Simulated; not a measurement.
# Tl2O4ClEu, r2SCAN: a self-consistent calculation at fixed positions

Program: an electronic-structure code (development build), plane waves with its own PAW datasets. The cell is a known structure type with other elements put in, then strained and with its atoms displaced. It was generated, and needn't be a real material.

## Input

Lengths are in Å, energies in eV and positions fractional. Keys for the starting density, mixing and convergence are left out.

```yaml
crystal:
  lattice:
    - [3.82658, 0.226884, -0.095288]
    - [0.226884, 3.964997, -0.010596]
    - [-0.219339, -0.02439, 8.661981]
  atoms:
    - { symbol: Tl, position: [0.522109, 0.484511, 0.703602] }
    - { symbol: Tl, position: [0.478406, 0.524668, 0.285294] }
    - { symbol: O, position: [0.508973, 0.007082, 0.847755] }
    - { symbol: O, position: [0.000578, 0.588332, 0.85167] }
    - { symbol: O, position: [0.539497, 0.960545, 0.138063] }
    - { symbol: O, position: [0.91785, 0.524255, 0.177492] }
    - { symbol: Cl, position: [0.997651, 0.04068, 0.506557] }
    - { symbol: Eu, position: [0.965337, 0.017949, 0.02139] }
kpoints:
  mp_grid: { grid: [5, 5, 2], shift: [0.5, 0.5, 0.0] }
magnetization:
  spin_polarized: false
scf:
  occupations: { method: fermi_dirac }
  lower_state_search: standard
hamiltonian:
  pseudopotentials: { kind: paw }
  xc: r2scan
basis:
  ecutwfc: 500
```

## Result

- Free energy: -35047.0920 eV per cell, -4380.8865 eV per atom (its zero depends on the PAW datasets)
- Energy extrapolated to zero smearing: -35046.9998 eV per cell
- Valence electrons: 74
- k-points at the start of the run: 26
- Spin: not polarised

Electrons near each atom are the smooth valence density's integral over a sphere (radii in Å: Tl 1.40, O 0.95, Cl 1.28, Eu 1.40). The spheres may overlap, only waves up to 11 Å⁻¹ are summed, and the values aren't ionic charges.

| Atom | Electrons |
|---|---|
| Tl 1 | 11.11 |
| Tl 2 | 11.37 |
| O 3 | 5.57 |
| O 4 | 5.58 |
| O 5 | 5.76 |
| O 6 | 5.71 |
| Cl 7 | 6.14 |
| Eu 8 | 14.96 |

Long-wave Fourier components of the smooth valence density, as its integral over the cell times exp(-iG·r), in electrons:

| h k l | d, Å | Re | Im |
|---|---|---|---|
| 0 0 1 | 8.654 | 16.1 | -2.20 |
| 0 0 2 | 4.327 | -6.50 | -4.13 |
| 0 1 0 | 3.945 | -0.21 | 2.47 |
| 1 0 0 | 3.804 | -1.44 | 6.55 |
| 0 1 -1 | 3.591 | 10.6 | 2.20 |
| 0 1 1 | 3.588 | 13.6 | 2.53 |
| 1 0 -1 | 3.548 | 8.12 | 5.56 |
| 1 0 1 | 3.420 | 10.1 | 2.77 |
| 1 0 -2 | 2.930 | 18.2 | 1.04 |
| 0 1 -2 | 2.917 | 26.8 | -1.27 |
| 0 1 2 | 2.913 | 23.6 | -5.60 |
| 1 1 0 | 2.912 | 9.08 | 1.04 |
| 0 0 3 | 2.885 | -2.03 | -0.97 |
| 1 1 -1 | 2.793 | -3.49 | 3.32 |

This state isn't known to be the ground state.
